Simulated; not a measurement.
# PbCu2S2, a composed functional: a self-consistent calculation at fixed positions

Program: an electronic-structure code (development build), plane waves with its own PAW datasets. The cell is a known structure type with other elements put in, then strained and with its atoms displaced. It was generated, and needn't be a real material.

## Input

Lengths are in Å, energies in eV and positions fractional. Keys for the starting density, mixing and convergence are left out.

```yaml
crystal:
  lattice:
    - [0.005886, 3.676108, 0.000313]
    - [3.675699, 0.005886, 0.007956]
    - [1.826702, 1.840443, -6.459335]
  atoms:
    - { symbol: Pb, position: [0.008195, 0.023024, 0.999733] }
    - { symbol: Cu, position: [0.75523, 0.258959, 0.493824] }
    - { symbol: Cu, position: [0.238985, 0.745988, 0.500525] }
    - { symbol: S, position: [0.342759, 0.372762, 0.277643] }
    - { symbol: S, position: [0.640275, 0.63063, 0.729736] }
kpoints:
  mp_grid: { grid: [5, 5, 3], shift: [0.0, 0.5, 0.5] }
magnetization:
  spin_polarized: false
scf:
  occupations: { method: fermi_dirac }
  lower_state_search: "off"
hamiltonian:
  pseudopotentials: { kind: paw }
  xc: { exchange: slater, correlation: pbe }
basis:
  ecutwfc: 420
```

## Result

- Free energy: -26260.7511 eV per cell, -5252.1502 eV per atom (its zero depends on the PAW datasets)
- Energy extrapolated to zero smearing: -26260.7355 eV per cell
- Valence electrons: 64
- k-points at the start of the run: 38
- Spin: not polarised

Electrons near each atom are the smooth valence density's integral over a sphere (radii in Å: Pb 1.40, Cu 1.40, S 1.32). The spheres may overlap, only waves up to 11 Å⁻¹ are summed, and the values aren't ionic charges.

| Atom | Electrons |
|---|---|
| Pb 1 | 11.82 |
| Cu 2 | 18.93 |
| Cu 3 | 18.92 |
| S 4 | 5.40 |
| S 5 | 5.34 |

Long-wave Fourier components of the smooth valence density, as its integral over the cell times exp(-iG·r), in electrons:

| h k l | d, Å | Re | Im |
|---|---|---|---|
| 0 0 1 | 6.463 | -25.2 | -0.58 |
| 0 1 0 | 3.540 | 2.71 | -1.17 |
| 1 0 0 | 3.536 | 6.28 | -0.62 |
| 1 0 1 | 3.536 | 3.01 | -0.60 |
| 0 1 1 | 3.531 | 5.10 | -1.08 |
| 0 0 2 | 3.232 | 32.3 | 1.36 |
| 0 1 -1 | 2.803 | 12.2 | -1.01 |
| 1 0 -1 | 2.797 | 8.73 | -0.06 |
| 1 0 2 | 2.796 | 10.7 | -0.29 |
| 0 1 2 | 2.791 | 10.7 | -1.18 |
| 1 1 1 | 2.603 | -17.0 | -1.69 |
| 1 -1 0 | 2.595 | -17.0 | -0.08 |
| 1 1 0 | 2.417 | 30.9 | -1.07 |
| 1 1 2 | 2.412 | 31.1 | -0.11 |

This state isn't known to be the ground state.
